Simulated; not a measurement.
# Pb4Ru2, a composed functional: a self-consistent calculation at fixed positions

Program: an electronic-structure code (development build), plane waves with its own PAW datasets. The cell is a known structure type with other elements put in, then strained and with its atoms displaced. It was generated, and needn't be a real material.

## Input

Lengths are in Å, energies in eV and positions fractional. Keys for the starting density, mixing and convergence are left out.

```yaml
crystal:
  lattice:
    - [-3.468961, 3.413628, 3.054257]
    - [3.459445, -3.40825, 3.037542]
    - [3.263967, 3.203256, -3.048221]
  atoms:
    - { symbol: Pb, position: [0.683966, 0.202571, 0.810903] }
    - { symbol: Pb, position: [0.167974, 0.330328, 0.458494] }
    - { symbol: Pb, position: [0.376851, 0.861487, 0.182118] }
    - { symbol: Pb, position: [0.897135, 0.695405, 0.542174] }
    - { symbol: Ru, position: [0.227535, 0.230473, 0.015826] }
    - { symbol: Ru, position: [0.792827, 0.807048, 0.089636] }
kpoints:
  mp_grid: { grid: [2, 2, 2], shift: [0, 0, 0] }
magnetization:
  spin_polarized: false
scf:
  occupations: { method: fermi_dirac }
hamiltonian:
  pseudopotentials: { kind: paw }
  xc:
    exchange: pbe
    correlation: pbe
    exx: [{ coeff: 0.198, omega: 0.939 }, { coeff: 0.128 }]
basis:
  ecutwfc: 420
```

## Result

The hybrid ran on the mesh above. Its free energy and density were then corrected to a 4×4×4 mesh, by adding the change that a PBE run showed between the two meshes.

- Free energy: -59387.1986 eV per cell, -9897.8664 eV per atom (its zero depends on the PAW datasets)
- Valence electrons: 88
- k-points at the start of the run: 8
- Spin: not polarised

Electrons near each atom are the smooth valence density's integral over a sphere (radii in Å: Pb 1.40, Ru 1.40). The spheres may overlap, only waves up to 11 Å⁻¹ are summed, and the values aren't ionic charges.

| Atom | Electrons |
|---|---|
| Pb 1 | 12.03 |
| Pb 2 | 12.27 |
| Pb 3 | 12.10 |
| Pb 4 | 12.10 |
| Ru 5 | 15.17 |
| Ru 6 | 15.22 |

Long-wave Fourier components of the smooth valence density, as its integral over the cell times exp(-iG·r), in electrons:

| h k l | d, Å | Re | Im |
|---|---|---|---|
| 1 -1 0 | 4.861 | 13.7 | 0.13 |
| 0 0 1 | 4.571 | 11.7 | -7.92 |
| 1 0 -1 | 4.518 | 1.12 | -0.67 |
| 0 1 0 | 4.505 | 7.28 | -1.99 |
| 1 0 0 | 4.482 | 6.96 | -0.86 |
| 0 1 -1 | 4.475 | 0.81 | 1.85 |
| 1 -1 -1 | 3.357 | 0.41 | 9.15 |
| 1 -1 1 | 3.304 | 12.4 | -5.54 |
| 1 1 -1 | 3.046 | 9.38 | -13.3 |
| 2 -1 -1 | 2.745 | -19.7 | 5.20 |
| 1 -2 0 | 2.737 | -13.7 | 0.34 |
| 2 -1 0 | 2.723 | 23.9 | -5.73 |
| 1 -2 1 | 2.716 | 22.8 | 1.45 |
| 1 0 -2 | 2.636 | 11.2 | -5.93 |

This state isn't known to be the ground state.
